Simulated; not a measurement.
# Ba2YO6Re, r2SCAN: a self-consistent calculation at fixed positions

Program: an electronic-structure code (development build), plane waves with its own PAW datasets. The cell matches entry 1525765 of the Crystallography Open Database, at 0.988 times its volume per atom.

## Input

Lengths are in Å, energies in eV and positions fractional. Keys for the starting density, mixing and convergence are left out.

```yaml
crystal:
  lattice:
    - [0.0, 4.12032, 4.12032]
    - [4.12032, 0.0, 4.12032]
    - [4.12032, 4.12032, 0.0]
  atoms:
    - { symbol: Ba, position: [0.25, 0.25, 0.25] }
    - { symbol: Ba, position: [0.75, 0.75, 0.75] }
    - { symbol: "Y", position: [0.5, 0.5, 0.5] }
    - { symbol: O, position: [0.75, 0.25, 0.25] }
    - { symbol: O, position: [0.25, 0.75, 0.25] }
    - { symbol: O, position: [0.25, 0.75, 0.75] }
    - { symbol: O, position: [0.75, 0.25, 0.75] }
    - { symbol: O, position: [0.25, 0.25, 0.75] }
    - { symbol: O, position: [0.75, 0.75, 0.25] }
    - { symbol: Re, position: [0.0, 0.0, 0.0] }
kpoints:
  mp_grid: { grid: [4, 4, 4], shift: [0.0, 0.0, 0.0] }
magnetization:
  spin_polarized: false
scf:
  occupations: { method: fermi_dirac }
  lower_state_search: "off"
hamiltonian:
  pseudopotentials: { kind: paw }
  xc: r2scan
basis:
  ecutwfc: 500
```

## Result

- Free energy: -30092.3346 eV per cell, -3009.2335 eV per atom (its zero depends on the PAW datasets)
- Energy extrapolated to zero smearing: -30092.2425 eV per cell
- Valence electrons: 82
- k-points at the start of the run: 8
- Spin: not polarised

Electrons near each atom are the smooth valence density's integral over a sphere (radii in Å: Ba 1.40, Y 1.40, O 0.95, Re 1.40). The spheres may overlap, only waves up to 11 Å⁻¹ are summed, and the values aren't ionic charges.

| Atom | Electrons |
|---|---|
| Ba 1 | 7.38 |
| Ba 2 | 7.38 |
| Y 3 | 9.88 |
| O 4 | 5.75 |
| O 5 | 5.75 |
| O 6 | 5.75 |
| O 7 | 5.75 |
| O 8 | 5.75 |
| O 9 | 5.75 |
| Re 10 | 13.75 |

Long-wave Fourier components of the smooth valence density, as its integral over the cell times exp(-iG·r), in electrons:

| h k l | d, Å | Re | Im |
|---|---|---|---|
| 0 0 1 | 4.758 | 3.42 | 0.00 |
| 0 1 0 | 4.758 | 3.42 | 0.00 |
| 1 0 0 | 4.758 | 3.42 | 0.00 |
| 1 1 1 | 4.758 | 3.42 | 0.00 |
| 0 1 1 | 4.120 | 17.3 | 0.00 |
| 1 0 1 | 4.120 | 17.3 | 0.00 |
| 1 1 0 | 4.120 | 17.3 | 0.00 |
| 0 1 -1 | 2.913 | 10.5 | 0.00 |
| 1 0 -1 | 2.913 | 10.5 | 0.00 |
| 1 1 2 | 2.913 | 10.5 | 0.00 |
| 1 2 1 | 2.913 | 10.5 | 0.00 |
| 1 -1 0 | 2.913 | 10.5 | 0.00 |
| 2 1 1 | 2.913 | 10.5 | 0.00 |
| 0 1 2 | 2.485 | 2.23 | 0.00 |

This state isn't known to be the ground state.
